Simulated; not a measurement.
# Tl2Ni2S4, r2SCAN: a self-consistent calculation at fixed positions

Program: an electronic-structure code (development build), plane waves with its own PAW datasets. The cell is a known structure type with other elements put in, then strained and with its atoms displaced. It was generated, and needn't be a real material.

## Input

Lengths are in Å, energies in eV and positions fractional. Keys for the starting density, mixing and convergence are left out.

```yaml
crystal:
  lattice:
    - [0.020964, 5.478464, 0.011955]
    - [6.031744, -2.716219, -0.044758]
    - [2.889282, 2.736334, -6.17567]
  atoms:
    - { symbol: Tl, position: [0.073917, 0.731136, 0.62407] }
    - { symbol: Tl, position: [0.960904, 0.298059, 0.353665] }
    - { symbol: Ni, position: [0.244844, 0.99661, 0.017937] }
    - { symbol: Ni, position: [0.718081, 0.963862, 0.007259] }
    - { symbol: S, position: [0.284981, 0.257427, 0.679928] }
    - { symbol: S, position: [0.763311, 0.776098, 0.294433] }
    - { symbol: S, position: [0.410295, 0.737656, 0.928043] }
    - { symbol: S, position: [0.573236, 0.257008, 0.091256] }
kpoints:
  mp_grid: { grid: [4, 4, 3], shift: [0.5, 0.0, 0.0] }
magnetization:
  spin_polarized: false
scf:
  occupations: { method: fermi_dirac, width: 0.0185 }
  lower_state_search: "off"
hamiltonian:
  pseudopotentials: { kind: paw }
  xc: r2scan
basis:
  ecutwfc: 500
```

## Result

- Free energy: -38231.5880 eV per cell, -4778.9485 eV per atom (its zero depends on the PAW datasets)
- Energy extrapolated to zero smearing: -38231.5846 eV per cell
- Valence electrons: 86
- k-points at the start of the run: 24
- Spin: not polarised

Electrons near each atom are the smooth valence density's integral over a sphere (radii in Å: Tl 1.40, Ni 1.38, S 1.32). The spheres may overlap, only waves up to 11 Å⁻¹ are summed, and the values aren't ionic charges.

| Atom | Electrons |
|---|---|
| Tl 1 | 11.10 |
| Tl 2 | 11.11 |
| Ni 3 | 17.59 |
| Ni 4 | 17.54 |
| S 5 | 5.03 |
| S 6 | 5.19 |
| S 7 | 5.29 |
| S 8 | 5.16 |

Long-wave Fourier components of the smooth valence density, as its integral over the cell times exp(-iG·r), in electrons:

| h k l | d, Å | Re | Im |
|---|---|---|---|
| 0 0 1 | 6.163 | 23.9 | -4.41 |
| 0 1 0 | 5.461 | 27.8 | 4.26 |
| 0 1 1 | 5.389 | 23.3 | 1.73 |
| 1 0 1 | 4.893 | -6.97 | -0.39 |
| 1 -1 0 | 4.874 | -5.08 | -0.38 |
| 1 0 0 | 4.295 | 7.01 | -2.48 |
| 1 -1 1 | 4.261 | 9.18 | 1.12 |
| 1 -1 -1 | 3.497 | -5.51 | 0.91 |
| 1 0 2 | 3.493 | -15.9 | -0.04 |
| 0 1 -1 | 3.424 | 38.1 | 5.03 |
| 0 1 2 | 3.371 | 33.7 | 0.10 |
| 1 1 1 | 3.236 | -11.3 | 0.34 |
| 1 -2 0 | 3.210 | -0.74 | -1.07 |
| 0 0 2 | 3.082 | 23.9 | -5.61 |

This state isn't known to be the ground state.
